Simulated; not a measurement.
# KSe4, r2SCAN: a self-consistent calculation at fixed positions

Program: an electronic-structure code (development build), plane waves with its own PAW datasets. The system is an isolated atom, molecule or cluster in a periodic box.

## Input

Lengths are in Å, energies in eV and positions fractional. Keys for the starting density, mixing and convergence are left out.

```yaml
crystal:
  lattice:
    - [10.940247, 0.0, 0.0]
    - [0.0, 12.882986, 0.0]
    - [0.0, 0.0, 13.840788]
  atoms:
    - { symbol: K, position: [0.51901231, 0.422128969, 0.49433129], spin: 0.2 }
    - { symbol: Se, position: [0.348533802, 0.322439356, 0.306304948], spin: 0.2 }
    - { symbol: Se, position: [0.560034964, 0.677560644, 0.55075849], spin: 0.2 }
    - { symbol: Se, position: [0.651466198, 0.488961177, 0.281505058], spin: 0.2 }
    - { symbol: Se, position: [0.407357439, 0.491016919, 0.718494942], spin: 0.2 }
kpoints:
  mp_grid: { grid: [1, 1, 1], shift: [0.0, 0.0, 0.0] }
magnetization:
  spin_polarized: true
scf:
  occupations: { method: gaussian, width: 0.0446 }
hamiltonian:
  pseudopotentials: { kind: paw }
  xc: r2scan
basis:
  ecutwfc: 500
```

## Result

- Free energy: -23448.6270 eV per cell, -4689.7254 eV per atom (its zero depends on the PAW datasets)
- Energy extrapolated to zero smearing: -23448.6270 eV per cell
- Valence electrons: 73
- k-points at the start of the run: 1
- Spin: collinear
- Total spin moment of the cell: about 7.0 μB

Electrons near each atom are the smooth valence density's integral over a sphere (radii in Å: K 1.40, Se 1.40). The spheres may overlap, only waves up to 11 Å⁻¹ are summed, and the values aren't ionic charges. The spin moments are the program's own, from other spheres that don't overlap.

| Atom | Electrons | Spin moment, μB |
|---|---|---|
| K 1 | 7.79 | -0.01 |
| Se 2 | 14.54 | 1.45 |
| Se 3 | 14.54 | 1.47 |
| Se 4 | 14.54 | 1.45 |
| Se 5 | 14.56 | 1.42 |

Long-wave Fourier components of the smooth valence density, as its integral over the cell times exp(-iG·r), in electrons:

| h k l | d, Å | Re | Im |
|---|---|---|---|
| 0 0 1 | 13.841 | -34.8 | -10.1 |
| 0 1 0 | 12.883 | -52.4 | -5.83 |
| 1 0 0 | 10.940 | -53.6 | -1.92 |
| 0 1 1 | 9.430 | 4.26 | 0.27 |
| 0 1 -1 | 9.430 | 39.4 | -8.64 |
| 1 0 1 | 8.583 | 35.7 | -2.48 |
| 1 0 -1 | 8.583 | 21.5 | -3.04 |
| 1 1 0 | 8.339 | 23.1 | -1.54 |
| 1 -1 0 | 8.339 | 53.8 | -2.08 |
| 1 1 1 | 7.143 | -12.9 | 16.5 |
| 1 1 -1 | 7.143 | -7.06 | -1.99 |
| 1 -1 1 | 7.143 | -51.3 | -8.78 |
| 1 -1 -1 | 7.143 | -0.64 | 2.33 |
| 0 0 2 | 6.920 | -18.9 | 1.35 |

This state isn't known to be the ground state.
